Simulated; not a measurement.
# GaMn3N, a composed functional: a self-consistent calculation at fixed positions

Program: an electronic-structure code (development build), plane waves with its own PAW datasets. The cell is strained, with displaced atoms. It was generated, and needn't be a real material.

## Input

Lengths are in Å, energies in eV and positions fractional. Keys for the starting density, mixing and convergence are left out.

```yaml
crystal:
  lattice:
    - [3.796677, -0.023452, 0.007505]
    - [-0.023452, 3.82443, 0.050697]
    - [0.007505, 0.050697, 3.912506]
  atoms:
    - { symbol: Ga, position: [0.967778, 0.985243, 0.00764] }
    - { symbol: Mn, position: [0.985966, 0.500011, 0.501333] }
    - { symbol: Mn, position: [0.502765, 0.013413, 0.496588] }
    - { symbol: Mn, position: [0.492395, 0.499632, 0.007198] }
    - { symbol: "N", position: [0.515217, 0.487653, 0.501104] }
kpoints:
  mp_grid: { grid: [5, 5, 5], shift: [0.0, 0.5, 0.5] }
magnetization:
  spin_polarized: false
scf:
  occupations: { method: fermi_dirac }
  lower_state_search: "off"
hamiltonian:
  pseudopotentials: { kind: paw }
  xc:
    exchange: { pbe: { weight: 1.0, kappa: 0.712, mu: 0.1903 } }
    correlation: pbe
basis:
  ecutwfc: 420
```

## Result

- Free energy: -15814.7847 eV per cell, -3162.9569 eV per atom (its zero depends on the PAW datasets)
- Energy extrapolated to zero smearing: -15814.6472 eV per cell
- Valence electrons: 63
- k-points at the start of the run: 63
- Spin: not polarised

Electrons near each atom are the smooth valence density's integral over a sphere (radii in Å: Ga 1.40, Mn 1.40, N 1.02). The spheres may overlap, only waves up to 11 Å⁻¹ are summed, and the values aren't ionic charges.

| Atom | Electrons |
|---|---|
| Ga 1 | 12.24 |
| Mn 2 | 15.31 |
| Mn 3 | 15.25 |
| Mn 4 | 15.09 |
| N 5 | 5.28 |

Long-wave Fourier components of the smooth valence density, as the integral over the cell of the density times exp(-iG·r), in electrons:

| h k l | d, Å | Re | Im |
|---|---|---|---|
| 0 0 1 | 3.912 | -5.52 | -1.18 |
| 0 1 0 | 3.823 | -5.51 | -0.39 |
| 1 0 0 | 3.796 | -5.64 | 3.13 |
| 0 1 1 | 2.771 | 1.85 | 1.60 |
| 1 0 1 | 2.730 | 1.73 | 0.23 |
| 1 0 -1 | 2.719 | 1.62 | -0.40 |
| 1 -1 0 | 2.711 | 1.77 | -0.69 |
| 0 1 -1 | 2.699 | 1.78 | 2.12 |
| 1 1 0 | 2.677 | 1.51 | 3.04 |
| 1 -1 -1 | 2.244 | 29.9 | 3.56 |
| 1 1 1 | 2.232 | 29.7 | 1.93 |
| 1 -1 1 | 2.212 | 29.7 | 2.31 |
| 1 1 -1 | 2.188 | 28.9 | 3.08 |
| 0 0 2 | 1.956 | 30.6 | -1.16 |

This state isn't known to be the ground state. Spin polarisation was switched off, and a magnetic state may lie much lower.
